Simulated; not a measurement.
# CaSK2Yb2Se4, a composed functional: a self-consistent calculation at fixed positions

Program: an electronic-structure code (development build), plane waves with its own PAW datasets. The cell is a stack of two films. It was generated, and needn't be a real material.

## Input

Lengths are in Å, energies in eV and positions fractional. Keys for the starting density, mixing and convergence are left out.

```yaml
crystal:
  lattice:
    - [4.020298, -0.102955, 0.005723]
    - [1.920987, 3.398674, 0.018635]
    - [0.026917, 0.08567, 20.016637]
  atoms:
    - { symbol: Ca, position: [0.106593, 0.600609, 0.140036] }
    - { symbol: S, position: [0.370117, 0.013535, 0.047838] }
    - { symbol: K, position: [0.440975, 0.206611, 0.53835] }
    - { symbol: K, position: [0.069669, 0.852015, 0.94272] }
    - { symbol: Yb, position: [0.022314, 0.88041, 0.325476] }
    - { symbol: Yb, position: [0.711401, 0.541413, 0.736449] }
    - { symbol: Se, position: [0.368267, 0.161167, 0.244436] }
    - { symbol: Se, position: [0.955475, 0.937612, 0.652352] }
    - { symbol: Se, position: [0.703428, 0.547181, 0.419528] }
    - { symbol: Se, position: [0.338421, 0.221561, 0.810507] }
kpoints:
  mp_grid: { grid: [5, 5, 1], shift: [0.0, 0.0, 0.5] }
magnetization:
  spin_polarized: false
scf:
  occupations: { method: gaussian, width: 0.1083 }
  lower_state_search: "off"
hamiltonian:
  pseudopotentials: { kind: paw }
  xc: { exchange: rpw86, correlation: lyp }
basis:
  ecutwfc: 420
```

## Result

- Free energy: -55600.1500 eV per cell, -5560.0150 eV per atom (its zero depends on the PAW datasets)
- Energy extrapolated to zero smearing: -55600.1165 eV per cell
- Valence electrons: 146
- k-points at the start of the run: 13
- Spin: not polarised

Electrons near each atom are the smooth valence density's integral over a sphere (radii in Å: Ca 1.40, S 1.32, K 1.40, Yb 1.40, Se 1.40). The spheres may overlap, only waves up to 11 Å⁻¹ are summed, and the values aren't ionic charges.

| Atom | Electrons |
|---|---|
| Ca 1 | 8.49 |
| S 2 | 5.30 |
| K 3 | 7.87 |
| K 4 | 7.89 |
| Yb 5 | 22.03 |
| Yb 6 | 22.11 |
| Se 7 | 15.26 |
| Se 8 | 15.13 |
| Se 9 | 15.02 |
| Se 10 | 15.14 |

Long-wave Fourier components of the smooth valence density, as its integral over the cell times exp(-iG·r), in electrons:

| h k l | d, Å | Re | Im |
|---|---|---|---|
| 0 0 1 | 20.016 | -17.8 | 2.62 |
| 0 0 2 | 10.008 | -42.8 | 12.2 |
| 0 0 3 | 6.672 | 19.2 | -16.6 |
| 0 0 4 | 5.004 | 9.73 | -3.55 |
| 0 0 5 | 4.003 | -2.46 | 7.92 |
| 1 0 0 | 3.551 | 9.47 | -0.56 |
| 1 0 -1 | 3.497 | 15.4 | -12.5 |
| 1 0 1 | 3.495 | -21.4 | -30.7 |
| 0 1 0 | 3.447 | 7.22 | 5.23 |
| 0 1 1 | 3.402 | 9.19 | -18.4 |
| 1 1 0 | 3.395 | -1.98 | 5.58 |
| 0 1 -1 | 3.392 | -5.51 | 9.14 |
| 1 1 1 | 3.351 | 2.91 | 3.40 |
| 1 0 -2 | 3.348 | -2.79 | 0.95 |

This state isn't known to be the ground state.
